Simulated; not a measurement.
# C3Pt3Mg3, PBEsol: a self-consistent calculation at fixed positions

Program: an electronic-structure code (development build), plane waves with its own PAW datasets. The cell is a known structure type with other elements put in, then strained and with its atoms displaced. It was generated, and needn't be a real material.

## Input

Lengths are in Å, energies in eV and positions fractional. Keys for the starting density, mixing and convergence are left out.

```yaml
crystal:
  lattice:
    - [3.266951, 5.758898, -0.004793]
    - [-3.256249, 5.75272, -0.02416]
    - [0.010669, -0.009209, 3.632233]
  atoms:
    - { symbol: C, position: [0.419863, 0.593936, 0.060364] }
    - { symbol: C, position: [0.592333, 0.977257, 0.992626] }
    - { symbol: C, position: [0.028154, 0.389884, 0.017861] }
    - { symbol: Pt, position: [0.990126, 0.008619, 0.973277] }
    - { symbol: Mg, position: [0.793359, 0.235826, 0.510602] }
    - { symbol: Mg, position: [0.250204, 0.006108, 0.460003] }
    - { symbol: Mg, position: [0.011031, 0.746113, 0.480222] }
    - { symbol: Pt, position: [0.354232, 0.287214, 0.439405] }
    - { symbol: Pt, position: [0.667459, 0.665121, 0.466548] }
kpoints:
  mp_grid: { grid: [3, 3, 5], shift: [0.0, 0.0, 0.5] }
magnetization:
  spin_polarized: false
scf:
  occupations: { method: fermi_dirac }
  lower_state_search: "off"
hamiltonian:
  pseudopotentials: { kind: paw }
  xc: pbesol
basis:
  ecutwfc: 420
```

## Result

- Free energy: -43613.8674 eV per cell, -4845.9853 eV per atom (its zero depends on the PAW datasets)
- Energy extrapolated to zero smearing: -43613.7823 eV per cell
- Valence electrons: 96
- k-points at the start of the run: 23
- Spin: not polarised

Electrons near each atom are the smooth valence density's integral over a sphere (radii in Å: C 1.06, Pt 1.40, Mg 1.40). The spheres may overlap, only waves up to 11 Å⁻¹ are summed, and the values aren't ionic charges.

| Atom | Electrons |
|---|---|
| C 1 | 3.08 |
| C 2 | 3.11 |
| C 3 | 3.11 |
| Pt 4 | 17.33 |
| Mg 5 | 9.76 |
| Mg 6 | 9.66 |
| Mg 7 | 9.31 |
| Pt 8 | 16.84 |
| Pt 9 | 16.83 |

Long-wave Fourier components of the smooth valence density, as its integral over the cell times exp(-iG·r), in electrons:

| h k l | d, Å | Re | Im |
|---|---|---|---|
| 1 1 0 | 5.756 | 4.15 | -3.48 |
| 1 0 0 | 5.680 | 7.07 | 0.82 |
| 0 1 0 | 5.671 | 11.3 | -2.69 |
| 0 0 1 | 3.632 | -26.4 | -8.68 |
| 2 1 0 | 3.310 | 28.9 | 11.6 |
| 1 2 0 | 3.305 | 22.2 | -5.32 |
| 1 -1 0 | 3.262 | 24.4 | -10.0 |
| 1 1 -1 | 3.079 | 13.8 | -3.07 |
| 0 1 -1 | 3.069 | 10.4 | -2.83 |
| 1 1 1 | 3.065 | 13.9 | 7.82 |
| 1 0 1 | 3.064 | 7.83 | 5.00 |
| 1 0 -1 | 3.056 | 16.2 | -5.29 |
| 0 1 1 | 3.048 | 9.70 | 3.65 |
| 2 2 0 | 2.878 | 0.25 | -2.55 |

This state isn't known to be the ground state.
